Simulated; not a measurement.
# Pd3CdLu, r2SCAN: a self-consistent calculation at fixed positions

Program: an electronic-structure code (development build), plane waves with its own PAW datasets. The cell is a known structure type with other elements put in, at an estimated volume. It was generated, and needn't be a real material.

## Input

Lengths are in Å, energies in eV and positions fractional. Keys for the starting density, mixing and convergence are left out.

```yaml
crystal:
  lattice:
    - [4.527679, 0.0, 0.0]
    - [0.0, 4.527679, 0.0]
    - [0.0, 0.0, 4.527679]
  atoms:
    - { symbol: Pd, position: [0.0, 0.5, 0.5] }
    - { symbol: Pd, position: [0.5, 0.0, 0.5] }
    - { symbol: Pd, position: [0.5, 0.5, 0.0] }
    - { symbol: Cd, position: [0.5, 0.5, 0.5] }
    - { symbol: Lu, position: [0.0, 0.0, 0.0] }
kpoints:
  mp_grid: { grid: [4, 4, 4], shift: [0.0, 0.0, 0.0] }
magnetization:
  spin_polarized: false
scf:
  occupations: { method: fermi_dirac, width: 0.09 }
  lower_state_search: "off"
hamiltonian:
  pseudopotentials: { kind: paw }
  xc: r2scan
basis:
  ecutwfc: 500
```

## Result

- Free energy: -43966.5290 eV per cell, -8793.3058 eV per atom (its zero depends on the PAW datasets)
- Energy extrapolated to zero smearing: -43966.5049 eV per cell
- Valence electrons: 99
- k-points at the start of the run: 10
- Spin: not polarised

Electrons near each atom are the smooth valence density's integral over a sphere (radii in Å: Pd 1.40, Cd 1.40, Lu 1.40). The spheres may overlap, only waves up to 11 Å⁻¹ are summed, and the values aren't ionic charges.

| Atom | Electrons |
|---|---|
| Pd 1 | 17.65 |
| Pd 2 | 17.65 |
| Pd 3 | 17.65 |
| Cd 4 | 20.27 |
| Lu 5 | 22.59 |

Long-wave Fourier components of the smooth valence density, as its integral over the cell times exp(-iG·r), in electrons:

| h k l | d, Å | Re | Im |
|---|---|---|---|
| 0 0 1 | 4.528 | -10.7 | 0.00 |
| 0 1 0 | 4.528 | -10.7 | 0.00 |
| 1 0 0 | 4.528 | -10.7 | 0.00 |
| 0 1 1 | 3.202 | 19.4 | 0.00 |
| 0 1 -1 | 3.202 | 19.4 | 0.00 |
| 1 0 1 | 3.202 | 19.4 | 0.00 |
| 1 0 -1 | 3.202 | 19.4 | 0.00 |
| 1 1 0 | 3.202 | 19.4 | 0.00 |
| 1 -1 0 | 3.202 | 19.4 | 0.00 |
| 1 1 1 | 2.614 | 34.5 | 0.00 |
| 1 1 -1 | 2.614 | 34.5 | 0.00 |
| 1 -1 1 | 2.614 | 34.5 | 0.00 |
| 1 -1 -1 | 2.614 | 34.5 | 0.00 |
| 0 0 2 | 2.264 | 51.1 | 0.00 |

This state isn't known to be the ground state.
